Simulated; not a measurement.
# Br6Ir2, a composed functional: a self-consistent calculation at fixed positions

Program: an electronic-structure code (development build), plane waves with its own PAW datasets. The cell is strained, with displaced atoms. It was generated, and needn't be a real material.

## Input

Lengths are in Å, energies in eV and positions fractional. Keys for the starting density, mixing and convergence are left out.

```yaml
crystal:
  lattice:
    - [6.223117, 0.096906, 0.049202]
    - [3.027112, -5.170931, 0.071383]
    - [1.960984, 0.08244, -5.761732]
  atoms:
    - { symbol: Br, position: [0.453855, 0.660131, 0.209055] }
    - { symbol: Br, position: [0.928617, 0.641141, 0.775134] }
    - { symbol: Br, position: [0.545974, 0.376383, 0.753246] }
    - { symbol: Br, position: [0.060929, 0.352746, 0.2473] }
    - { symbol: Ir, position: [0.153945, 0.617883, 0.003647] }
    - { symbol: Ir, position: [0.830822, 0.32039, 0.991853] }
    - { symbol: Br, position: [0.228873, 0.991253, 0.797921] }
    - { symbol: Br, position: [0.778657, 0.012134, 0.226133] }
kpoints:
  mp_grid: { grid: [4, 4, 3], shift: [0.5, 0.5, 0.5] }
magnetization:
  spin_polarized: false
scf:
  occupations: { method: fermi_dirac }
  lower_state_search: "off"
hamiltonian:
  pseudopotentials: { kind: paw }
  xc: { exchange: r2scan, correlation: pbe }
basis:
  ecutwfc: 500
```

## Result

- Free energy: -40648.4642 eV per cell, -5081.0580 eV per atom (its zero depends on the PAW datasets)
- Energy extrapolated to zero smearing: -40648.4639 eV per cell
- Valence electrons: 76
- k-points at the start of the run: 24
- Spin: not polarised

Electrons near each atom are the smooth valence density's integral over a sphere (radii in Å: Br 1.40, Ir 1.40). The spheres may overlap, only waves up to 11 Å⁻¹ are summed, and the values aren't ionic charges.

| Atom | Electrons |
|---|---|
| Br 1 | 6.30 |
| Br 2 | 6.54 |
| Br 3 | 6.39 |
| Br 4 | 6.51 |
| Ir 5 | 16.56 |
| Ir 6 | 16.45 |
| Br 7 | 6.34 |
| Br 8 | 6.42 |

Long-wave Fourier components of the smooth valence density, as the integral over the cell of the density times exp(-iG·r), in electrons:

| h k l | d, Å | Re | Im |
|---|---|---|---|
| 0 0 1 | 5.776 | 33.8 | 0.32 |
| 0 1 0 | 5.217 | -18.7 | -2.67 |
| 1 0 0 | 5.194 | 15.7 | 0.93 |
| 1 1 0 | 5.087 | 11.5 | 0.91 |
| 1 0 1 | 4.564 | 15.5 | -0.39 |
| 1 1 1 | 4.437 | 10.1 | 1.67 |
| 0 1 -1 | 3.907 | -13.4 | -0.45 |
| 0 1 1 | 3.837 | -13.1 | -2.53 |
| 1 0 -1 | 3.409 | 10.3 | 0.27 |
| 1 1 -1 | 3.401 | 8.14 | 0.68 |
| 2 1 1 | 3.046 | 20.1 | 5.83 |
| 1 -1 0 | 3.029 | -18.6 | 3.14 |
| 1 2 0 | 2.965 | -15.1 | -7.86 |
| 2 1 0 | 2.953 | 2.62 | 5.97 |

This state isn't known to be the ground state.
